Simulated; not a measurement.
# FeMn2, PBE with spin-orbit coupling: a self-consistent calculation at fixed positions

Program: an electronic-structure code (development build), plane waves with its own PAW datasets. The cell is a known structure type with other elements put in, at an estimated volume, with no exact symmetry. It was generated, and needn't be a real material.

## Input

Lengths are in Å, energies in eV and positions fractional. Keys for the starting density, mixing and convergence are left out.

```yaml
crystal:
  lattice:
    - [2.63617677, 0.03043809, -0.03949901]
    - [-1.21101281, 2.21207803, 0.07746814]
    - [0.077985, 0.09439117, 6.54930843]
  atoms:
    - { symbol: Fe, position: [0.984679552, 0.989686034, 0.007555989], spin: 2.41, spin_axis: [0.78362, -0.36786, -0.50062] }
    - { symbol: Mn, position: [0.342892703, 0.665206851, 0.343804176], spin: 2.71, spin_axis: [0.13925, 0.72411, 0.67548] }
    - { symbol: Mn, position: [0.664314056, 0.328998657, 0.658938822], spin: 2.71, spin_axis: [-0.01575, -0.87438, -0.48499] }
kpoints:
  mp_grid: { grid: [8, 8, 3], shift: [0.0, 0.0, 0.5] }
magnetization:
  noncollinear: true
  spin_orbit: true
scf:
  occupations: { method: methfessel_paxton, width: 0.13 }
hamiltonian:
  pseudopotentials: { kind: paw_fr }
  xc: pbe
basis:
  ecutwfc: 420
```

## Result

The moments were held by a constraint that the input above leaves out: spin_locking {"lock_directions": true}.

- Free energy: -12277.9853 eV per cell, -4092.6618 eV per atom (its zero depends on the PAW datasets)
- Energy extrapolated to zero smearing: -12277.9855 eV per cell
- Valence electrons: 46
- k-points at the start of the run: 192
- Spin: spinor wavefunctions
- Total spin moment of the cell: about (2.0, -1.1, -0.8) μB

Electrons near each atom are the smooth valence density's integral over a sphere (radii in Å: Fe 1.40, Mn 1.40). The spheres may overlap, only waves up to 11 Å⁻¹ are summed, and the values aren't ionic charges. The spin moments are the program's own, under a smooth weight round each atom that overlaps its neighbours', so an atom can show some of a neighbour's spin and they needn't add up to the total.

| Atom | Electrons | Spin moment (x, y, z), μB |
|---|---|---|
| Fe 1 | 15.67 | 1.76, -0.82, -1.12 |
| Mn 2 | 14.74 | 0.23, 1.20, 1.11 |
| Mn 3 | 14.70 | -0.04, -1.48, -0.83 |

Long-wave Fourier components of the smooth valence density, as its integral over the cell times exp(-iG·r), in electrons:

| h k l | d, Å | Re | Im |
|---|---|---|---|
| 0 0 1 | 6.545 | -0.34 | -0.57 |
| 0 0 2 | 3.272 | 3.24 | -0.99 |
| 1 0 0 | 2.327 | 0.36 | 1.13 |
| 0 1 0 | 2.225 | 1.06 | 0.45 |
| 1 -1 0 | 2.209 | 1.36 | 0.61 |
| 1 0 1 | 2.204 | 2.34 | 0.66 |
| 0 0 3 | 2.182 | 24.9 | -1.70 |
| 1 0 -1 | 2.181 | 25.1 | 1.07 |
| 0 1 1 | 2.133 | 24.7 | 0.31 |
| 1 -1 -1 | 2.109 | 1.32 | 0.94 |
| 0 1 -1 | 2.081 | 1.55 | 0.79 |
| 1 -1 1 | 2.077 | 24.0 | -0.90 |
| 1 0 2 | 1.911 | 22.0 | -0.55 |
| 1 0 -2 | 1.881 | -0.19 | 1.53 |
